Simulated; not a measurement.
# Ba2O6Mn, r2SCAN: a self-consistent calculation at fixed positions

Program: an electronic-structure code (development build), plane waves with its own PAW datasets. The cell is a crystal's, with a point defect. It was generated, and needn't be a real material.

## Input

Lengths are in Å, energies in eV and positions fractional. Keys for the starting density, mixing and convergence are left out.

```yaml
crystal:
  lattice:
    - [5.913207, -0.031762, -0.157784]
    - [-2.98411, 4.871187, 0.003825]
    - [-0.133177, -0.073162, 4.810902]
  atoms:
    - { symbol: Ba, position: [0.33506, 0.638619, 0.73004] }
    - { symbol: Ba, position: [0.666754, 0.334085, 0.29724] }
    - { symbol: O, position: [0.16203, 0.306182, 0.218204] }
    - { symbol: O, position: [0.839102, 0.124778, 0.76193] }
    - { symbol: O, position: [0.688209, 0.869467, 0.276159] }
    - { symbol: O, position: [0.873675, 0.706791, 0.721769] }
    - { symbol: O, position: [0.155758, 0.830604, 0.235933] }
    - { symbol: O, position: [0.348083, 0.161579, 0.808916] }
    - { symbol: Mn, position: [0.001027, 0.045878, 0.517446] }
kpoints:
  mp_grid: { grid: [4, 4, 4], shift: [0.0, 0.5, 0.0] }
magnetization:
  spin_polarized: false
scf:
  occupations: { method: fermi_dirac, width: 0.0526 }
  lower_state_search: "off"
hamiltonian:
  pseudopotentials: { kind: paw }
  xc: r2scan
basis:
  ecutwfc: 500
```

## Result

- Free energy: -19240.8161 eV per cell, -2137.8685 eV per atom (its zero depends on the PAW datasets)
- Energy extrapolated to zero smearing: -19240.7713 eV per cell
- Valence electrons: 71
- k-points at the start of the run: 32
- Spin: not polarised

Electrons near each atom are the smooth valence density's integral over a sphere (radii in Å: Ba 1.40, O 0.95, Mn 1.40). The spheres may overlap, only waves up to 11 Å⁻¹ are summed, and the values aren't ionic charges.

| Atom | Electrons |
|---|---|
| Ba 1 | 7.35 |
| Ba 2 | 7.35 |
| O 3 | 5.46 |
| O 4 | 5.55 |
| O 5 | 5.51 |
| O 6 | 5.47 |
| O 7 | 5.37 |
| O 8 | 5.42 |
| Mn 9 | 15.38 |

Long-wave Fourier components of the smooth valence density, as its integral over the cell times exp(-iG·r), in electrons:

| h k l | d, Å | Re | Im |
|---|---|---|---|
| 1 -1 0 | 5.073 | 13.7 | 3.90 |
| 1 0 0 | 5.018 | 13.6 | -0.12 |
| 0 1 0 | 4.853 | 14.6 | -3.72 |
| 0 0 1 | 4.804 | -12.9 | 1.26 |
| 1 0 -1 | 3.584 | -10.6 | -5.31 |
| 1 -1 -1 | 3.543 | -8.69 | -5.54 |
| 0 1 -1 | 3.469 | -8.04 | -0.89 |
| 1 -1 1 | 3.436 | -9.84 | -1.20 |
| 1 0 1 | 3.367 | -10.5 | -3.14 |
| 0 1 1 | 3.362 | -8.96 | 1.11 |
| 2 -1 0 | 2.953 | 7.69 | 2.61 |
| 1 -2 0 | 2.853 | 6.42 | 7.32 |
| 1 1 0 | 2.823 | 7.52 | 2.02 |
| 2 -1 -1 | 2.579 | -9.43 | -3.42 |

This state isn't known to be the ground state.
